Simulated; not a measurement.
# Sb2Pb2Ba2, PBEsol: a self-consistent calculation at fixed positions

Program: an electronic-structure code (development build), plane waves with its own PAW datasets. The cell is a known structure type with other elements put in, at an estimated volume. It was generated, and needn't be a real material.

## Input

Lengths are in Å, energies in eV and positions fractional. Keys for the starting density, mixing and convergence are left out.

```yaml
crystal:
  lattice:
    - [5.032404, 0.0, 0.0]
    - [-2.516202, 4.358192, 0.0]
    - [0.0, 0.0, 10.190592]
  atoms:
    - { symbol: Sb, position: [0.3333, 0.6667, 0.75] }
    - { symbol: Sb, position: [0.6666, 0.3333, 0.25] }
    - { symbol: Pb, position: [0.3333, 0.6667, 0.25] }
    - { symbol: Pb, position: [0.6666, 0.3333, 0.75] }
    - { symbol: Ba, position: [0.0, 0.0, 0.0] }
    - { symbol: Ba, position: [0.0, 0.0, 0.5] }
kpoints:
  mp_grid: { grid: [4, 4, 2], shift: [0.0, 0.0, 0.5] }
magnetization:
  spin_polarized: false
scf:
  occupations: { method: fermi_dirac }
  lower_state_search: "off"
hamiltonian:
  pseudopotentials: { kind: paw }
  xc: pbesol
basis:
  ecutwfc: 420
```

## Result

- Free energy: -48054.4747 eV per cell, -8009.0791 eV per atom (its zero depends on the PAW datasets)
- Energy extrapolated to zero smearing: -48054.4160 eV per cell
- Valence electrons: 78
- k-points at the start of the run: 7
- Spin: not polarised

Electrons near each atom are the smooth valence density's integral over a sphere (radii in Å: Sb 1.40, Pb 1.40, Ba 1.40). The spheres may overlap, only waves up to 11 Å⁻¹ are summed, and the values aren't ionic charges.

| Atom | Electrons |
|---|---|
| Sb 1 | 13.14 |
| Sb 2 | 13.14 |
| Pb 3 | 12.14 |
| Pb 4 | 12.14 |
| Ba 5 | 7.32 |
| Ba 6 | 7.32 |

Long-wave Fourier components of the smooth valence density, as its integral over the cell times exp(-iG·r), in electrons:

| h k l | d, Å | Re | Im |
|---|---|---|---|
| 0 0 2 | 5.095 | -33.3 | 0.00 |
| 0 1 0 | 4.358 | -10.3 | 0.00 |
| 1 0 0 | 4.358 | -10.4 | -0.01 |
| 1 -1 0 | 4.358 | -10.4 | -0.01 |
| 0 1 1 | 4.007 | -2.23 | 0.00 |
| 0 1 -1 | 4.007 | 2.23 | 0.00 |
| 1 0 1 | 4.007 | 2.23 | 0.00 |
| 1 0 -1 | 4.007 | -2.23 | 0.00 |
| 1 -1 1 | 4.007 | -2.23 | 0.00 |
| 1 -1 -1 | 4.007 | 2.23 | 0.00 |
| 0 1 2 | 3.312 | 25.8 | 0.00 |
| 0 1 -2 | 3.312 | 25.8 | 0.00 |
| 1 0 2 | 3.312 | 25.8 | 0.01 |
| 1 0 -2 | 3.312 | 25.8 | 0.01 |

This state isn't known to be the ground state.
